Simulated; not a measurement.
# Au2Si2Sr, a composed functional: a self-consistent calculation at fixed positions

Program: an electronic-structure code (development build), plane waves with its own PAW datasets. The cell is a known structure type with other elements put in, at an estimated volume. It was generated, and needn't be a real material.

## Input

Lengths are in Å, energies in eV and positions fractional. Keys for the starting density, mixing and convergence are left out.

```yaml
crystal:
  lattice:
    - [0.0, 4.354256, 0.0]
    - [4.354256, 0.0, 0.0]
    - [2.177128, 2.177128, -5.183638]
  atoms:
    - { symbol: Au, position: [0.75, 0.25, 0.5] }
    - { symbol: Au, position: [0.25, 0.75, 0.5] }
    - { symbol: Si, position: [0.379, 0.379, 0.242] }
    - { symbol: Si, position: [0.621, 0.621, 0.758] }
    - { symbol: Sr, position: [0.0, 0.0, 0.0] }
kpoints:
  mp_grid: { grid: [5, 5, 4], shift: [0.5, 0.5, 0.0] }
magnetization:
  spin_polarized: false
scf:
  occupations: { method: fermi_dirac, width: 0.1362 }
  lower_state_search: "off"
hamiltonian:
  pseudopotentials: { kind: paw }
  xc: { exchange: b88, correlation: lyp }
basis:
  ecutwfc: 420
```

## Result

- Free energy: -31189.4777 eV per cell, -6237.8955 eV per atom (its zero depends on the PAW datasets)
- Energy extrapolated to zero smearing: -31189.4374 eV per cell
- Valence electrons: 56
- k-points at the start of the run: 33
- Spin: not polarised

Electrons near each atom are the smooth valence density's integral over a sphere (radii in Å: Au 1.40, Si 1.40, Sr 1.40). The spheres may overlap, only waves up to 11 Å⁻¹ are summed, and the values aren't ionic charges.

| Atom | Electrons |
|---|---|
| Au 1 | 18.04 |
| Au 2 | 18.04 |
| Si 3 | 3.49 |
| Si 4 | 3.49 |
| Sr 5 | 8.10 |

Long-wave Fourier components of the smooth valence density, as its integral over the cell times exp(-iG·r), in electrons:

| h k l | d, Å | Re | Im |
|---|---|---|---|
| 0 0 1 | 5.184 | -24.3 | 0.00 |
| 0 1 0 | 4.014 | 3.28 | 0.00 |
| 0 1 1 | 4.014 | 3.29 | 0.00 |
| 1 0 0 | 4.014 | 3.28 | 0.00 |
| 1 0 1 | 4.014 | 3.29 | 0.00 |
| 1 1 1 | 3.079 | -16.9 | 0.00 |
| 1 -1 0 | 3.079 | -16.9 | 0.00 |
| 0 1 2 | 2.707 | 4.99 | 0.00 |
| 0 1 -1 | 2.707 | 4.99 | 0.00 |
| 1 0 2 | 2.707 | 4.99 | 0.00 |
| 1 0 -1 | 2.707 | 4.99 | 0.00 |
| 1 1 0 | 2.647 | 24.7 | 0.00 |
| 1 1 2 | 2.647 | 24.7 | 0.00 |
| 1 -1 1 | 2.647 | 24.7 | 0.00 |

This state isn't known to be the ground state.
